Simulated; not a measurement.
# Sc4Ge4Au4, a composed functional: a self-consistent calculation at fixed positions

Program: an electronic-structure code (development build), plane waves with its own PAW datasets. The cell is strained, with displaced atoms. It was generated, and needn't be a real material.

## Input

Lengths are in Å, energies in eV and positions fractional. Keys for the starting density, mixing and convergence are left out.

```yaml
crystal:
  lattice:
    - [6.628937, 3.873879, 0.017403]
    - [-2.207528, 3.870211, -0.019205]
    - [2.23979, 3.853599, 7.069881]
  atoms:
    - { symbol: Sc, position: [0.489405, 0.491623, 0.983207] }
    - { symbol: Sc, position: [0.982968, 0.994526, 0.999371] }
    - { symbol: Sc, position: [0.257715, 0.199783, 0.500482] }
    - { symbol: Sc, position: [0.772824, 0.735818, 0.509328] }
    - { symbol: Ge, position: [0.016224, 0.358936, 0.314984] }
    - { symbol: Ge, position: [0.501411, 0.83905, 0.306587] }
    - { symbol: Ge, position: [0.408226, 0.158288, 0.781548] }
    - { symbol: Ge, position: [0.945037, 0.560949, 0.798912] }
    - { symbol: Au, position: [0.295467, 0.691319, 0.685242] }
    - { symbol: Au, position: [0.804957, 0.187934, 0.684278] }
    - { symbol: Au, position: [0.229329, 0.927468, 0.223318] }
    - { symbol: Au, position: [0.756536, 0.404035, 0.172939] }
kpoints:
  mp_grid: { grid: [3, 4, 3], shift: [0.0, 0.0, 0.5] }
magnetization:
  spin_polarized: false
scf:
  occupations: { method: gaussian, width: 0.1306 }
  lower_state_search: "off"
hamiltonian:
  pseudopotentials: { kind: paw }
  xc: { exchange: slater, correlation: none }
basis:
  ecutwfc: 420
```

## Result

- Free energy: -75286.9571 eV per cell, -6273.9131 eV per atom (its zero depends on the PAW datasets)
- Energy extrapolated to zero smearing: -75286.9453 eV per cell
- Valence electrons: 176
- k-points at the start of the run: 19
- Spin: not polarised

Electrons near each atom are the smooth valence density's integral over a sphere (radii in Å: Sc 1.40, Ge 1.40, Au 1.40). The spheres may overlap, only waves up to 11 Å⁻¹ are summed, and the values aren't ionic charges.

| Atom | Electrons |
|---|---|
| Sc 1 | 9.36 |
| Sc 2 | 9.49 |
| Sc 3 | 9.65 |
| Sc 4 | 9.55 |
| Ge 5 | 13.06 |
| Ge 6 | 13.02 |
| Ge 7 | 12.97 |
| Ge 8 | 13.14 |
| Au 9 | 18.10 |
| Au 10 | 17.99 |
| Au 11 | 17.95 |
| Au 12 | 17.89 |

Long-wave Fourier components of the smooth valence density, as the integral over the cell of the density times exp(-iG·r), in electrons:

| h k l | d, Å | Re | Im |
|---|---|---|---|
| 0 0 1 | 7.071 | -6.06 | 1.99 |
| 1 0 1 | 6.760 | 0.22 | 4.55 |
| 1 0 0 | 6.734 | 6.02 | -3.70 |
| 0 1 0 | 4.260 | -2.28 | -6.07 |
| 0 1 1 | 4.239 | -1.81 | -9.63 |
| 1 0 2 | 4.025 | 8.16 | 8.81 |
| 1 0 -1 | 4.009 | 0.39 | 6.31 |
| 1 1 1 | 3.871 | -21.2 | 6.83 |
| 2 0 1 | 3.839 | -11.4 | -4.22 |
| 1 -1 0 | 3.836 | -24.9 | -10.2 |
| 0 0 2 | 3.535 | -43.3 | -9.28 |
| 1 1 0 | 3.403 | 7.11 | -31.2 |
| 1 1 2 | 3.388 | -4.13 | -20.1 |
| 1 -1 1 | 3.385 | 2.72 | -22.4 |

This state isn't known to be the ground state.
